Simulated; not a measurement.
# Se8SnMo6, PBE: a self-consistent calculation at fixed positions

Program: an electronic-structure code (development build), plane waves with its own PAW datasets. The cell is a known structure type with other elements put in, then strained and with its atoms displaced. It was generated, and needn't be a real material.

## Input

Lengths are in Å, energies in eV and positions fractional. Keys for the starting density, mixing and convergence are left out.

```yaml
crystal:
  lattice:
    - [6.648247, -0.167425, -0.009617]
    - [-0.132608, 6.691777, 0.083341]
    - [0.024326, 0.117377, 6.732597]
  atoms:
    - { symbol: Se, position: [0.382295, 0.120364, 0.755401] }
    - { symbol: Se, position: [0.725628, 0.361995, 0.105442] }
    - { symbol: Se, position: [0.109397, 0.76118, 0.359151] }
    - { symbol: Se, position: [0.647845, 0.878989, 0.283649] }
    - { symbol: Se, position: [0.257612, 0.616029, 0.853641] }
    - { symbol: Se, position: [0.842562, 0.271861, 0.630659] }
    - { symbol: Se, position: [0.232855, 0.263832, 0.233525] }
    - { symbol: Se, position: [0.757547, 0.720432, 0.758408] }
    - { symbol: Sn, position: [0.036933, 0.006141, 0.947765] }
    - { symbol: Mo, position: [0.244582, 0.379093, 0.565932] }
    - { symbol: Mo, position: [0.527023, 0.225211, 0.371368] }
    - { symbol: Mo, position: [0.43522, 0.578275, 0.20515] }
    - { symbol: Mo, position: [0.77831, 0.59625, 0.462031] }
    - { symbol: Mo, position: [0.428678, 0.826408, 0.571202] }
    - { symbol: Mo, position: [0.574738, 0.437001, 0.778112] }
kpoints:
  mp_grid: { grid: [3, 3, 3], shift: [0.5, 0.5, 0.5] }
magnetization:
  spin_polarized: false
scf:
  occupations: { method: fermi_dirac }
  lower_state_search: "off"
hamiltonian:
  pseudopotentials: { kind: paw }
  xc: pbe
basis:
  ecutwfc: 420
```

## Result

- Free energy: -79513.7088 eV per cell, -5300.9139 eV per atom (its zero depends on the PAW datasets)
- Energy extrapolated to zero smearing: -79513.5728 eV per cell
- Valence electrons: 226
- k-points at the start of the run: 14
- Spin: not polarised

Electrons near each atom are the smooth valence density's integral over a sphere (radii in Å: Se 1.40, Sn 1.40, Mo 1.40). The spheres may overlap, only waves up to 11 Å⁻¹ are summed, and the values aren't ionic charges.

| Atom | Electrons |
|---|---|
| Se 1 | 15.57 |
| Se 2 | 15.33 |
| Se 3 | 15.11 |
| Se 4 | 15.46 |
| Se 5 | 15.27 |
| Se 6 | 15.33 |
| Se 7 | 15.64 |
| Se 8 | 15.74 |
| Sn 9 | 12.07 |
| Mo 10 | 13.00 |
| Mo 11 | 13.19 |
| Mo 12 | 12.83 |
| Mo 13 | 13.16 |
| Mo 14 | 12.86 |
| Mo 15 | 13.35 |

Long-wave Fourier components of the smooth valence density, as its integral over the cell times exp(-iG·r), in electrons:

| h k l | d, Å | Re | Im |
|---|---|---|---|
| 0 0 1 | 6.731 | -24.7 | 5.05 |
| 0 1 0 | 6.684 | -25.4 | -3.58 |
| 1 0 0 | 6.644 | -31.7 | -0.79 |
| 1 -1 0 | 4.822 | 13.8 | -13.0 |
| 0 1 1 | 4.815 | 1.89 | -8.30 |
| 1 0 1 | 4.736 | 6.34 | -1.46 |
| 1 0 -1 | 4.721 | 8.53 | -5.19 |
| 0 1 -1 | 4.673 | 1.61 | -2.05 |
| 1 1 0 | 4.609 | 3.17 | -0.81 |
| 1 -1 -1 | 3.956 | 8.15 | 2.78 |
| 1 -1 1 | 3.884 | 19.1 | -1.96 |
| 1 1 1 | 3.844 | 40.8 | 1.35 |
| 1 1 -1 | 3.763 | 15.0 | -2.90 |
| 0 0 2 | 3.365 | -38.5 | 7.39 |

This state isn't known to be the ground state.
